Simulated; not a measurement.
# As2Mn2Rb2, PBE: a self-consistent calculation at fixed positions

Program: an electronic-structure code (development build), plane waves with its own PAW datasets. The cell is disordered. It was generated, and needn't be a real material.

## Input

Lengths are in Å, energies in eV and positions fractional. Keys for the starting density, mixing and convergence are left out.

```yaml
crystal:
  lattice:
    - [5.920775, 0.138934, 0.833579]
    - [1.596554, 5.316803, 0.149322]
    - [0.375296, -0.704739, 5.141966]
  atoms:
    - { symbol: As, position: [0.630283, 0.649321, 0.82592] }
    - { symbol: As, position: [0.723785, 0.334859, 0.109771] }
    - { symbol: Mn, position: [0.358722, 0.856085, 0.53607] }
    - { symbol: Mn, position: [0.130206, 0.522565, 0.65898] }
    - { symbol: Rb, position: [0.799727, 0.048317, 0.560413] }
    - { symbol: Rb, position: [0.263021, 0.193465, 0.094556] }
kpoints:
  mp_grid: { grid: [3, 4, 4], shift: [0.0, 0.5, 0.5] }
magnetization:
  spin_polarized: false
scf:
  occupations: { method: fermi_dirac }
  lower_state_search: "off"
hamiltonian:
  pseudopotentials: { kind: paw }
  xc: pbe
basis:
  ecutwfc: 420
```

## Result

- Free energy: -24035.9342 eV per cell, -4005.9890 eV per atom (its zero depends on the PAW datasets)
- Energy extrapolated to zero smearing: -24035.6796 eV per cell
- Valence electrons: 78
- k-points at the start of the run: 24
- Spin: not polarised

Electrons near each atom are the smooth valence density's integral over a sphere (radii in Å: As 1.40, Mn 1.40, Rb 1.40). The spheres may overlap, only waves up to 11 Å⁻¹ are summed, and the values aren't ionic charges.

| Atom | Electrons |
|---|---|
| As 1 | 14.03 |
| As 2 | 13.97 |
| Mn 3 | 14.08 |
| Mn 4 | 13.96 |
| Rb 5 | 7.59 |
| Rb 6 | 7.59 |

Long-wave Fourier components of the smooth valence density, as its integral over the cell times exp(-iG·r), in electrons:

| h k l | d, Å | Re | Im |
|---|---|---|---|
| 1 0 0 | 5.513 | -8.86 | 2.24 |
| 0 1 0 | 5.213 | -10.4 | 3.18 |
| 0 0 1 | 5.029 | -4.56 | 15.8 |
| 1 1 0 | 4.646 | 2.49 | -15.3 |
| 1 0 1 | 4.271 | -0.21 | 17.6 |
| 0 1 -1 | 3.942 | 8.92 | -6.68 |
| 1 1 1 | 3.530 | 1.00 | -16.7 |
| 0 1 1 | 3.364 | -29.6 | -23.9 |
| 1 0 -1 | 3.332 | -7.96 | 16.3 |
| 1 1 -1 | 3.306 | 1.89 | 2.49 |
| 1 -1 0 | 3.278 | -12.8 | 4.08 |
| 1 -1 1 | 3.116 | 3.05 | -11.3 |
| 2 1 0 | 2.867 | 0.11 | 35.9 |
| 2 0 0 | 2.756 | -18.9 | -9.84 |

This state isn't known to be the ground state.
